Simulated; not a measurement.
# O2H2Ca2, PBE: a self-consistent calculation at fixed positions

Program: an electronic-structure code (development build), plane waves with its own PAW datasets. The cell is a known structure type with other elements put in, at an estimated volume. It was generated, and needn't be a real material.

## Input

Lengths are in Å, energies in eV and positions fractional. Keys for the starting density, mixing and convergence are left out.

```yaml
crystal:
  lattice:
    - [4.184989, 0.0, 0.0]
    - [0.0, 4.184989, 0.0]
    - [0.0, 0.0, 5.114987]
  atoms:
    - { symbol: O, position: [0.0, 0.5, 0.1941] }
    - { symbol: O, position: [0.5, 0.0, 0.8059] }
    - { symbol: H, position: [0.0, 0.5, 0.4072] }
    - { symbol: H, position: [0.5, 0.0, 0.5928] }
    - { symbol: Ca, position: [0.0, 0.0, 0.0] }
    - { symbol: Ca, position: [0.5, 0.5, 0.0] }
kpoints:
  mp_grid: { grid: [4, 4, 4], shift: [0.5, 0.5, 0.5] }
magnetization:
  spin_polarized: false
scf:
  occupations: { method: fermi_dirac }
  lower_state_search: "off"
hamiltonian:
  pseudopotentials: { kind: paw }
  xc: pbe
basis:
  ecutwfc: 420
```

## Result

- Free energy: -4802.4568 eV per cell, -800.4095 eV per atom (its zero depends on the PAW datasets)
- Energy extrapolated to zero smearing: -4802.4020 eV per cell
- Valence electrons: 34
- k-points at the start of the run: 6
- Spin: not polarised

Electrons near each atom are the smooth valence density's integral over a sphere (radii in Å: O 0.95, H 0.66, Ca 1.40). The spheres may overlap, only waves up to 11 Å⁻¹ are summed, and the values aren't ionic charges.

| Atom | Electrons |
|---|---|
| O 1 | 5.79 |
| O 2 | 5.79 |
| H 3 | 0.78 |
| H 4 | 0.78 |
| Ca 5 | 8.70 |
| Ca 6 | 8.70 |

Long-wave Fourier components of the smooth valence density, as its integral over the cell times exp(-iG·r), in electrons:

| h k l | d, Å | Re | Im |
|---|---|---|---|
| 0 0 1 | 5.115 | 18.0 | 0.00 |
| 0 1 1 | 3.239 | 0.00 | 9.44 |
| 0 1 -1 | 3.239 | 0.00 | -9.44 |
| 1 0 1 | 3.239 | 0.00 | -9.44 |
| 1 0 -1 | 3.239 | 0.00 | 9.44 |
| 1 1 0 | 2.959 | 1.07 | 0.00 |
| 1 -1 0 | 2.959 | 1.07 | 0.00 |
| 1 1 1 | 2.561 | 7.74 | 0.00 |
| 1 1 -1 | 2.561 | 7.74 | 0.00 |
| 1 -1 1 | 2.561 | 7.74 | 0.00 |
| 1 -1 -1 | 2.561 | 7.74 | 0.00 |
| 0 0 2 | 2.558 | 4.01 | 0.00 |
| 0 1 2 | 2.182 | 0.00 | 3.89 |
| 0 1 -2 | 2.182 | 0.00 | -3.89 |

This state isn't known to be the ground state.
